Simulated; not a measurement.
# Ta4Ni4Ge4, r2SCAN: a self-consistent calculation at fixed positions

Program: an electronic-structure code (development build), plane waves with its own PAW datasets. The cell is a known structure type with other elements put in, at an estimated volume. It was generated, and needn't be a real material.

## Input

Lengths are in Å, energies in eV and positions fractional. Keys for the starting density, mixing and convergence are left out.

```yaml
crystal:
  lattice:
    - [6.311701, 0.0, 0.0]
    - [0.0, 3.768944, 0.0]
    - [0.0, 0.0, 7.21794]
  atoms:
    - { symbol: Ta, position: [0.01789, 0.25, 0.67656] }
    - { symbol: Ta, position: [0.48211, 0.75, 0.17656] }
    - { symbol: Ta, position: [0.51789, 0.25, 0.82344] }
    - { symbol: Ta, position: [0.98211, 0.75, 0.32344] }
    - { symbol: Ni, position: [0.15738, 0.25, 0.06922] }
    - { symbol: Ni, position: [0.34262, 0.75, 0.56922] }
    - { symbol: Ni, position: [0.65738, 0.25, 0.43078] }
    - { symbol: Ni, position: [0.84262, 0.75, 0.93078] }
    - { symbol: Ge, position: [0.27997, 0.25, 0.38311] }
    - { symbol: Ge, position: [0.22003, 0.75, 0.88311] }
    - { symbol: Ge, position: [0.77997, 0.25, 0.11689] }
    - { symbol: Ge, position: [0.72003, 0.75, 0.61689] }
kpoints:
  mp_grid: { grid: [3, 5, 3], shift: [0.5, 0.5, 0.5] }
magnetization:
  spin_polarized: false
scf:
  occupations: { method: fermi_dirac }
  lower_state_search: "off"
hamiltonian:
  pseudopotentials: { kind: paw }
  xc: r2scan
basis:
  ecutwfc: 500
```

## Result

- Free energy: -80375.4782 eV per cell, -6697.9565 eV per atom (its zero depends on the PAW datasets)
- Energy extrapolated to zero smearing: -80375.3691 eV per cell
- Valence electrons: 180
- k-points at the start of the run: 12
- Spin: not polarised

Electrons near each atom are the smooth valence density's integral over a sphere (radii in Å: Ta 1.40, Ni 1.38, Ge 1.40). The spheres may overlap, only waves up to 11 Å⁻¹ are summed, and the values aren't ionic charges.

| Atom | Electrons |
|---|---|
| Ta 1 | 11.11 |
| Ta 2 | 11.11 |
| Ta 3 | 11.11 |
| Ta 4 | 11.11 |
| Ni 5 | 18.02 |
| Ni 6 | 18.02 |
| Ni 7 | 18.02 |
| Ni 8 | 18.02 |
| Ge 9 | 13.58 |
| Ge 10 | 13.58 |
| Ge 11 | 13.58 |
| Ge 12 | 13.58 |

Long-wave Fourier components of the smooth valence density, as its integral over the cell times exp(-iG·r), in electrons:

| h k l | d, Å | Re | Im |
|---|---|---|---|
| 1 0 1 | 4.751 | 21.3 | 0.00 |
| 1 0 -1 | 4.751 | 21.3 | 0.00 |
| 0 0 2 | 3.609 | 23.4 | 0.00 |
| 0 1 1 | 3.341 | -25.4 | 0.00 |
| 0 1 -1 | 3.341 | 25.4 | 0.00 |
| 2 0 0 | 3.156 | -32.4 | 0.00 |
| 1 0 2 | 3.133 | 0.73 | 0.00 |
| 1 0 -2 | 3.133 | -0.73 | 0.00 |
| 1 1 1 | 2.953 | -11.8 | 0.00 |
| 1 1 -1 | 2.953 | -11.8 | 0.00 |
| 1 -1 1 | 2.953 | 11.8 | 0.00 |
| 1 -1 -1 | 2.953 | 11.8 | 0.00 |
| 2 0 1 | 2.892 | -6.45 | 0.00 |
| 2 0 -1 | 2.892 | 6.45 | 0.00 |

This state isn't known to be the ground state.
